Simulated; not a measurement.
# Ti2Si4, r2SCAN +U: a self-consistent calculation at fixed positions

Program: an electronic-structure code (development build), plane waves with its own PAW datasets. The cell is strained, with displaced atoms. It was generated, and needn't be a real material.

## Input

Lengths are in Å, energies in eV and positions fractional. Keys for the starting density, mixing and convergence are left out.

```yaml
crystal:
  lattice:
    - [-4.096902, 2.391849, 0.003886]
    - [-0.0054, 2.389472, 4.246177]
    - [4.09446, 2.387644, -0.004195]
  atoms:
    - { symbol: Ti, position: [0.000219, 0.974455, 0.018224] }
    - { symbol: Ti, position: [0.772976, 0.466583, 0.277049] }
    - { symbol: Si, position: [0.641867, 0.980992, 0.330504] }
    - { symbol: Si, position: [0.342776, 0.007277, 0.661352] }
    - { symbol: Si, position: [0.098885, 0.495312, 0.910662] }
    - { symbol: Si, position: [0.417212, 0.472103, 0.609728] }
kpoints:
  mp_grid: { grid: [5, 4, 5], shift: [0.0, 0.0, 0.5] }
magnetization:
  spin_polarized: false
scf:
  occupations: { method: cold, width: 0.0179 }
  lower_state_search: "off"
hamiltonian:
  pseudopotentials: { kind: paw }
  xc: r2scan
  hubbard:
    projectors: all-electron-ortho-atomic
    sites: [{ species: Ti, l: d, u_eff: 4.8 }]
basis:
  ecutwfc: 500
```

## Result

- Free energy: -7557.7054 eV per cell, -1259.6176 eV per atom (its zero depends on the PAW datasets)
- Energy extrapolated to zero smearing: -7557.7055 eV per cell
- Valence electrons: 40
- k-points at the start of the run: 51
- Spin: not polarised

Electrons near each atom are the smooth valence density's integral over a sphere (radii in Å: Ti 1.40, Si 1.40). The spheres may overlap, only waves up to 11 Å⁻¹ are summed, and the values aren't ionic charges.

| Atom | Electrons |
|---|---|
| Ti 1 | 11.16 |
| Ti 2 | 11.17 |
| Si 3 | 3.69 |
| Si 4 | 3.74 |
| Si 5 | 3.69 |
| Si 6 | 3.73 |

Eigenvalues of the Hubbard occupation matrices (for one spin):

- Ti 1 3d: 0.21 0.23 0.31 0.34 0.43
- Ti 2 3d: 0.21 0.24 0.30 0.34 0.42

Long-wave Fourier components of the smooth valence density, as its integral over the cell times exp(-iG·r), in electrons:

| h k l | d, Å | Re | Im |
|---|---|---|---|
| 0 1 0 | 4.246 | 0.10 | -0.74 |
| 1 0 -1 | 4.096 | -0.18 | 0.78 |
| 1 1 0 | 3.715 | 6.52 | -5.18 |
| 0 0 1 | 3.713 | 5.31 | -7.32 |
| 1 0 0 | 3.713 | 7.57 | 6.38 |
| 0 1 1 | 3.710 | 6.68 | 6.94 |
| 1 1 -1 | 2.951 | 12.7 | 3.55 |
| 1 -1 -1 | 2.945 | 12.3 | -1.59 |
| 1 1 1 | 2.390 | 0.01 | 0.99 |
| 1 2 0 | 2.336 | 3.40 | 6.73 |
| 0 1 -1 | 2.336 | 7.08 | -3.26 |
| 1 -1 0 | 2.334 | 3.32 | -5.92 |
| 0 2 1 | 2.333 | 6.69 | -4.04 |
| 2 1 -1 | 2.285 | 5.41 | 7.71 |

This state isn't known to be the ground state.
